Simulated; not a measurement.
# Pt3Zn, PBE: a self-consistent calculation at fixed positions

Program: an electronic-structure code (development build), plane waves with its own PAW datasets. The cell is strained, with displaced atoms. It was generated, and needn't be a real material.

## Input

Lengths are in Å, energies in eV and positions fractional. Keys for the starting density, mixing and convergence are left out.

```yaml
crystal:
  lattice:
    - [4.018551, 0.020789, 0.007946]
    - [0.020789, 4.035706, -0.031283]
    - [0.007946, -0.031283, 4.031573]
  atoms:
    - { symbol: Pt, position: [0.992752, 0.467279, 0.513888] }
    - { symbol: Pt, position: [0.521283, 0.997676, 0.505365] }
    - { symbol: Pt, position: [0.497661, 0.48867, 0.975921] }
    - { symbol: Zn, position: [0.015164, 0.014853, 0.019147] }
kpoints:
  mp_grid: { grid: [5, 5, 5], shift: [0.0, 0.0, 0.0] }
magnetization:
  spin_polarized: false
scf:
  occupations: { method: gaussian, width: 0.2356 }
  lower_state_search: "off"
hamiltonian:
  pseudopotentials: { kind: paw }
  xc: pbe
basis:
  ecutwfc: 420
```

## Result

- Free energy: -40888.9933 eV per cell, -10222.2483 eV per atom (its zero depends on the PAW datasets)
- Energy extrapolated to zero smearing: -40888.9315 eV per cell
- Valence electrons: 66
- k-points at the start of the run: 63
- Spin: not polarised

Electrons near each atom are the smooth valence density's integral over a sphere (radii in Å: Pt 1.40, Zn 1.40). The spheres may overlap, only waves up to 11 Å⁻¹ are summed, and the values aren't ionic charges.

| Atom | Electrons |
|---|---|
| Pt 1 | 16.92 |
| Pt 2 | 16.86 |
| Pt 3 | 16.88 |
| Zn 4 | 11.22 |

Long-wave Fourier components of the smooth valence density, as its integral over the cell times exp(-iG·r), in electrons:

| h k l | d, Å | Re | Im |
|---|---|---|---|
| 0 1 0 | 4.035 | -3.52 | -4.42 |
| 0 0 1 | 4.031 | -3.96 | 2.49 |
| 1 0 0 | 4.018 | -3.72 | 1.28 |
| 0 1 -1 | 2.874 | -2.60 | 3.56 |
| 1 1 0 | 2.862 | -1.96 | -2.00 |
| 1 0 1 | 2.852 | -2.33 | -4.76 |
| 1 0 -1 | 2.840 | -1.99 | -0.78 |
| 1 -1 0 | 2.833 | -1.88 | 2.57 |
| 0 1 1 | 2.830 | -2.11 | -2.59 |
| 1 1 -1 | 2.343 | 31.1 | 0.98 |
| 1 -1 1 | 2.333 | 31.0 | -3.55 |
| 1 1 1 | 2.325 | 30.5 | -0.20 |
| 1 -1 -1 | 2.303 | 30.6 | -2.28 |
| 0 2 0 | 2.018 | 25.1 | 2.48 |

This state isn't known to be the ground state.
